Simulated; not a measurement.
# Mo2C, PBE: a self-consistent calculation at fixed positions

Program: an electronic-structure code (development build), plane waves with its own PAW datasets. The cell is a known structure type with other elements put in, at an estimated volume. It was generated, and needn't be a real material.

## Input

Lengths are in Å, energies in eV and positions fractional. Keys for the starting density, mixing and convergence are left out.

```yaml
crystal:
  lattice:
    - [0.0, 2.551326, 2.551326]
    - [2.551326, 0.0, 2.551326]
    - [2.551326, 2.551326, 0.0]
  atoms:
    - { symbol: Mo, position: [0.25, 0.25, 0.25] }
    - { symbol: Mo, position: [0.75, 0.75, 0.75] }
    - { symbol: C, position: [0.0, 0.0, 0.0] }
kpoints:
  mp_grid: { grid: [6, 6, 6], shift: [0.0, 0.0, 0.0] }
magnetization:
  spin_polarized: false
scf:
  occupations: { method: gaussian, width: 0.0183 }
  lower_state_search: "off"
hamiltonian:
  pseudopotentials: { kind: paw }
  xc: pbe
basis:
  ecutwfc: 420
```

## Result

- Free energy: -10160.3781 eV per cell, -3386.7927 eV per atom (its zero depends on the PAW datasets)
- Energy extrapolated to zero smearing: -10160.3775 eV per cell
- Valence electrons: 32
- k-points at the start of the run: 16
- Spin: not polarised

Electrons near each atom are the smooth valence density's integral over a sphere (radii in Å: Mo 1.40, C 1.06). The spheres may overlap, only waves up to 11 Å⁻¹ are summed, and the values aren't ionic charges.

| Atom | Electrons |
|---|---|
| Mo 1 | 13.53 |
| Mo 2 | 13.53 |
| C 3 | 4.16 |

Long-wave Fourier components of the smooth valence density, as its integral over the cell times exp(-iG·r), in electrons:

| h k l | d, Å | Re | Im |
|---|---|---|---|
| 0 0 1 | 2.946 | 2.33 | 0.00 |
| 0 1 0 | 2.946 | 2.33 | 0.00 |
| 1 0 0 | 2.946 | 2.33 | 0.00 |
| 1 1 1 | 2.946 | 2.33 | 0.00 |
| 0 1 1 | 2.551 | -10.9 | 0.00 |
| 1 0 1 | 2.551 | -10.9 | 0.00 |
| 1 1 0 | 2.551 | -10.9 | 0.00 |
| 0 1 -1 | 1.804 | 7.99 | 0.00 |
| 1 0 -1 | 1.804 | 7.99 | 0.00 |
| 1 1 2 | 1.804 | 7.99 | 0.00 |
| 1 2 1 | 1.804 | 7.99 | 0.00 |
| 1 -1 0 | 1.804 | 7.99 | 0.00 |
| 2 1 1 | 1.804 | 7.99 | 0.00 |
| 0 1 2 | 1.538 | 0.44 | 0.00 |

This state isn't known to be the ground state.
